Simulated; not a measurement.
# Cu2O4Rb2, r2SCAN +U: a self-consistent calculation at fixed positions

Program: an electronic-structure code (development build), plane waves with its own PAW datasets. The cell matches entry 1527506 of the Crystallography Open Database, at 0.971 times its volume per atom.

## Input

Lengths are in Å, energies in eV and positions fractional. Keys for the starting density, mixing and convergence are left out.

```yaml
crystal:
  lattice:
    - [2.36627085, 5.95032963, 0.0]
    - [2.36627085, -5.95032963, 0.0]
    - [0.0, 0.0, -5.37608817]
  atoms:
    - { symbol: Cu, position: [0.0, 0.0, 0.75] }
    - { symbol: Cu, position: [0.0, 0.0, 0.25] }
    - { symbol: O, position: [0.104, 0.896, 0.0] }
    - { symbol: O, position: [0.896, 0.104, 0.5] }
    - { symbol: O, position: [0.896, 0.104, 0.0] }
    - { symbol: O, position: [0.104, 0.896, 0.5] }
    - { symbol: Rb, position: [0.308, 0.692, 0.75] }
    - { symbol: Rb, position: [0.692, 0.308, 0.25] }
kpoints:
  mp_grid: { grid: [4, 4, 4], shift: [0.5, 0.5, 0.5] }
magnetization:
  spin_polarized: true
scf:
  occupations: { method: fermi_dirac, width: 0.029 }
hamiltonian:
  pseudopotentials: { kind: paw }
  xc: r2scan
  hubbard:
    projectors: all-electron-ortho-atomic
    sites: [{ species: Cu, l: d, u: 7.22, j: 0.76 }]
basis:
  ecutwfc: 500
```

## Result

- Free energy: -22087.7801 eV per cell, -2760.9725 eV per atom (its zero depends on the PAW datasets)
- Energy extrapolated to zero smearing: -22087.7801 eV per cell
- Valence electrons: 80
- k-points at the start of the run: 12
- Spin: collinear, with every site's spin moment under 0.01 μB

Electrons near each atom are the smooth valence density's integral over a sphere (radii in Å: Cu 1.40, O 0.95, Rb 1.40). The spheres may overlap, only waves up to 11 Å⁻¹ are summed, and the values aren't ionic charges.

| Atom | Electrons |
|---|---|
| Cu 1 | 19.96 |
| Cu 2 | 19.96 |
| O 3 | 5.65 |
| O 4 | 5.65 |
| O 5 | 5.65 |
| O 6 | 5.65 |
| Rb 7 | 7.49 |
| Rb 8 | 7.49 |

Long-wave Fourier components of the smooth valence density, as its integral over the cell times exp(-iG·r), in electrons:

| h k l | d, Å | Re | Im |
|---|---|---|---|
| 1 -1 0 | 5.950 | 30.2 | 0.00 |
| 0 1 0 | 4.398 | 45.6 | 0.00 |
| 1 0 0 | 4.398 | 45.6 | 0.00 |
| 1 -1 1 | 3.989 | -7.50 | 0.00 |
| 1 -1 -1 | 3.989 | 7.50 | 0.00 |
| 0 1 1 | 3.404 | -9.10 | 0.00 |
| 0 1 -1 | 3.404 | 9.10 | 0.00 |
| 1 0 1 | 3.404 | 9.10 | 0.00 |
| 1 0 -1 | 3.404 | -9.10 | 0.00 |
| 1 -2 0 | 3.040 | 29.6 | 0.00 |
| 2 -1 0 | 3.040 | 29.6 | 0.00 |
| 2 -2 0 | 2.975 | 13.9 | 0.00 |
| 0 0 2 | 2.688 | -17.8 | 0.00 |
| 1 -2 1 | 2.646 | -3.23 | 0.00 |

This state isn't known to be the ground state.
